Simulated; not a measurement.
# W4Zr2, PBEsol: a self-consistent calculation at fixed positions

Program: an electronic-structure code (development build), plane waves with its own PAW datasets. The cell is strained, with displaced atoms. It was generated, and needn't be a real material.

## Input

Lengths are in Å, energies in eV and positions fractional. Keys for the starting density, mixing and convergence are left out.

```yaml
crystal:
  lattice:
    - [0.088308, 3.811578, 3.832273]
    - [3.874494, 0.04177, 3.87881]
    - [3.853902, 3.837524, 0.062362]
  atoms:
    - { symbol: W, position: [0.677247, 0.592601, 0.593502], spin: 1, spin_axis: [0.6608, 0.47497, 0.58115] }
    - { symbol: W, position: [0.163709, 0.632051, 0.586116], spin: 1, spin_axis: [-0.0128, 0.96545, 0.26026] }
    - { symbol: W, position: [0.664843, 0.563209, 0.15984], spin: 1, spin_axis: [0.97621, -0.03954, -0.21321] }
    - { symbol: W, position: [0.605561, 0.150233, 0.660063], spin: 1, spin_axis: [0.00183, 0.76614, -0.64267] }
    - { symbol: Zr, position: [0.961256, 0.026262, 0.994075] }
    - { symbol: Zr, position: [0.256915, 0.276603, 0.182723] }
kpoints:
  mp_grid: { grid: [4, 4, 4], shift: [0.5, 0.5, 0.5] }
magnetization:
  noncollinear: true
  spin_orbit: false
scf:
  occupations: { method: fermi_dirac }
hamiltonian:
  pseudopotentials: { kind: paw }
  xc: pbesol
basis:
  ecutwfc: 420
```

## Result

- Free energy: -49281.2488 eV per cell, -8213.5415 eV per atom (its zero depends on the PAW datasets)
- Energy extrapolated to zero smearing: -49281.1810 eV per cell
- Valence electrons: 80
- k-points at the start of the run: 64
- Spin: spinor wavefunctions, with every site's spin moment under 0.01 μB

Electrons near each atom are the smooth valence density's integral over a sphere (radii in Å: W 1.40, Zr 1.40). The spheres may overlap, only waves up to 11 Å⁻¹ are summed, and the values aren't ionic charges.

| Atom | Electrons |
|---|---|
| W 1 | 12.79 |
| W 2 | 12.75 |
| W 3 | 12.89 |
| W 4 | 12.90 |
| Zr 5 | 10.07 |
| Zr 6 | 10.18 |

Long-wave Fourier components of the smooth valence density, as its integral over the cell times exp(-iG·r), in electrons:

| h k l | d, Å | Re | Im |
|---|---|---|---|
| 1 1 1 | 4.480 | -11.0 | -1.72 |
| 0 1 0 | 4.415 | -12.1 | -0.91 |
| 0 0 1 | 4.384 | -5.39 | 3.57 |
| 1 0 0 | 4.344 | -4.68 | 9.07 |
| 1 1 0 | 3.823 | 3.26 | 1.95 |
| 0 1 1 | 3.818 | 7.60 | -2.72 |
| 1 0 1 | 3.803 | 2.33 | -1.59 |
| 1 2 1 | 2.741 | 11.1 | 2.29 |
| 1 1 2 | 2.719 | 9.04 | 2.43 |
| 2 1 1 | 2.701 | 10.0 | 3.14 |
| 0 1 -1 | 2.691 | 10.2 | -9.70 |
| 1 -1 0 | 2.671 | 7.94 | -4.88 |
| 1 0 -1 | 2.664 | 9.00 | 0.80 |
| 1 2 2 | 2.332 | 11.4 | -10.7 |

This state isn't known to be the ground state.
